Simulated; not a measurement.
# W2Li2O8Ni, PBEsol +U: a self-consistent calculation at fixed positions

Program: an electronic-structure code (development build), plane waves with its own PAW datasets. The cell matches entry 4002304 of the Crystallography Open Database, at 0.979 times its volume per atom.

## Input

Lengths are in Å, energies in eV and positions fractional. Keys for the starting density, mixing and convergence are left out.

```yaml
crystal:
  lattice:
    - [4.87182786, 0.0, 0.0]
    - [-2.39005501, 5.02213273, 0.0]
    - [0.14975882, 2.17041073, 5.37482646]
  atoms:
    - { symbol: W, position: [0.2643, 0.5337, 0.6649], spin: 1.0 }
    - { symbol: W, position: [0.7357, 0.4663, 0.3351], spin: -1.0 }
    - { symbol: Li, position: [0.027, 0.072, 0.254] }
    - { symbol: Li, position: [0.973, 0.928, 0.746] }
    - { symbol: O, position: [0.9678, 0.2421, 0.9231] }
    - { symbol: O, position: [0.0322, 0.7579, 0.0769] }
    - { symbol: O, position: [0.5136, 0.7499, 0.81] }
    - { symbol: O, position: [0.4864, 0.2501, 0.19] }
    - { symbol: O, position: [0.5482, 0.7218, 0.3299] }
    - { symbol: O, position: [0.4518, 0.2782, 0.6701] }
    - { symbol: O, position: [0.0437, 0.7276, 0.543] }
    - { symbol: O, position: [0.9563, 0.2724, 0.457] }
    - { symbol: Ni, position: [0.5, 0.0, 0.0], spin: -2.0 }
kpoints:
  mp_grid: { grid: [4, 4, 4], shift: [0.0, 0.0, 0.0] }
magnetization:
  spin_polarized: true
scf:
  occupations: { method: methfessel_paxton, width: 0.0171 }
hamiltonian:
  pseudopotentials: { kind: paw }
  xc: pbesol
  hubbard:
    projectors: all-electron-ortho-atomic
    sites: [{ species: Ni, l: d, u_eff: 2.29 }]
basis:
  ecutwfc: 420
```

## Result

- Free energy: -31216.1688 eV per cell, -2401.2438 eV per atom (its zero depends on the PAW datasets)
- Energy extrapolated to zero smearing: -31216.1688 eV per cell
- Valence electrons: 100
- k-points at the start of the run: 36
- Spin: collinear
- Total spin moment of the cell: about -2.0 μB

Electrons near each atom are the smooth valence density's integral over a sphere (radii in Å: W 1.40, Li 1.40, O 0.95, Ni 1.38). The spheres may overlap, only waves up to 11 Å⁻¹ are summed, and the values aren't ionic charges. The spin moments are the program's own, from other spheres that don't overlap.

| Atom | Electrons | Spin moment, μB |
|---|---|---|
| W 1 | 13.85 | -0.01 |
| W 2 | 13.85 | -0.01 |
| Li 3 | 3.61 | 0.00 |
| Li 4 | 3.61 | 0.00 |
| O 5 | 5.79 | -0.04 |
| O 6 | 5.79 | -0.04 |
| O 7 | 5.79 | -0.03 |
| O 8 | 5.79 | -0.03 |
| O 9 | 5.78 | -0.05 |
| O 10 | 5.78 | -0.05 |
| O 11 | 5.78 | -0.01 |
| O 12 | 5.78 | -0.01 |
| Ni 13 | 17.57 | -1.61 |

Eigenvalues of the Hubbard occupation matrices (spin up; spin down):

- Ni 13 3d: 0.17 0.20 0.99 0.99 0.99; 0.98 0.99 0.99 0.99 1.00

Long-wave Fourier components of the smooth valence density, as the integral over the cell of the density times exp(-iG·r), in electrons:

| h k l | d, Å | Re | Im |
|---|---|---|---|
| 0 0 1 | 5.375 | 2.80 | 0.00 |
| 0 1 0 | 4.657 | -2.91 | 0.00 |
| 0 1 1 | 4.436 | 23.7 | 0.00 |
| 1 -1 0 | 4.317 | -13.5 | 0.00 |
| 1 0 0 | 4.315 | -12.6 | 0.00 |
| 1 0 1 | 3.739 | 2.26 | 0.00 |
| 1 -1 -1 | 3.647 | 4.14 | 0.00 |
| 1 -1 1 | 3.140 | -27.2 | 0.00 |
| 1 0 -1 | 3.084 | -26.0 | 0.00 |
| 0 1 -1 | 3.006 | 25.7 | 0.00 |
| 0 1 2 | 2.831 | 17.2 | 0.00 |
| 1 1 1 | 2.733 | -24.4 | 0.00 |
| 1 -2 -1 | 2.698 | -23.6 | 0.00 |
| 0 0 2 | 2.687 | 4.44 | 0.00 |

This state isn't known to be the ground state.
